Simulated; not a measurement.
# NaMgH3HfSi3, PBE: a self-consistent calculation at fixed positions

Program: an electronic-structure code (development build), plane waves with its own PAW datasets. The cell is a stack of two films. It was generated, and needn't be a real material.

## Input

Lengths are in Å, energies in eV and positions fractional. Keys for the starting density, mixing and convergence are left out.

```yaml
crystal:
  lattice:
    - [3.557756, -0.025315, 0.021287]
    - [0.025315, -3.616166, -0.002352]
    - [0.050632, 0.005595, 8.396047]
  atoms:
    - { symbol: Na, position: [0.410385, 0.655497, 0.293136] }
    - { symbol: Mg, position: [0.889692, 0.067289, 0.10247] }
    - { symbol: H, position: [0.406279, 0.118488, 0.082081] }
    - { symbol: H, position: [0.924058, 0.149515, 0.268914] }
    - { symbol: H, position: [0.907535, 0.630709, 0.071213] }
    - { symbol: Hf, position: [0.865069, 0.674814, 0.520164] }
    - { symbol: Si, position: [0.448045, 0.236651, 0.522889] }
    - { symbol: Si, position: [0.435788, 0.623592, 0.78287] }
    - { symbol: Si, position: [0.963434, 0.199588, 0.799037] }
kpoints:
  mp_grid: { grid: [5, 5, 2], shift: [0.0, 0.0, 0.5] }
magnetization:
  spin_polarized: false
scf:
  occupations: { method: cold, width: 0.0269 }
  lower_state_search: "off"
hamiltonian:
  pseudopotentials: { kind: paw }
  xc: pbe
basis:
  ecutwfc: 420
```

## Result

- Free energy: -21080.8988 eV per cell, -2342.3221 eV per atom (its zero depends on the PAW datasets)
- Energy extrapolated to zero smearing: -21080.8984 eV per cell
- Valence electrons: 60
- k-points at the start of the run: 25
- Spin: not polarised

Electrons near each atom are the smooth valence density's integral over a sphere (radii in Å: Na 1.40, Mg 1.40, H 0.66, Hf 1.40, Si 1.40). The spheres may overlap, only waves up to 11 Å⁻¹ are summed, and the values aren't ionic charges.

| Atom | Electrons |
|---|---|
| Na 1 | 8.72 |
| Mg 2 | 9.78 |
| H 3 | 0.71 |
| H 4 | 0.71 |
| H 5 | 0.70 |
| Hf 6 | 24.55 |
| Si 7 | 4.06 |
| Si 8 | 3.52 |
| Si 9 | 3.47 |

Long-wave Fourier components of the smooth valence density, as its integral over the cell times exp(-iG·r), in electrons:

| h k l | d, Å | Re | Im |
|---|---|---|---|
| 0 0 1 | 8.396 | -19.0 | -5.53 |
| 0 0 2 | 4.198 | 14.7 | -9.08 |
| 0 1 0 | 3.616 | -5.86 | 17.3 |
| 1 0 0 | 3.557 | 11.8 | 15.1 |
| 0 1 -1 | 3.323 | 13.3 | -16.5 |
| 0 1 1 | 3.319 | 16.1 | -21.6 |
| 1 0 1 | 3.290 | -6.40 | -5.66 |
| 1 0 -1 | 3.261 | -2.64 | -11.5 |
| 0 0 3 | 2.799 | -15.0 | 2.50 |
| 0 1 -2 | 2.742 | -1.01 | 14.7 |
| 0 1 2 | 2.738 | -4.01 | 2.75 |
| 1 0 2 | 2.730 | 24.1 | 5.64 |
| 1 0 -2 | 2.698 | 6.22 | 25.4 |
| 1 1 0 | 2.554 | -2.94 | 2.96 |

This state isn't known to be the ground state.
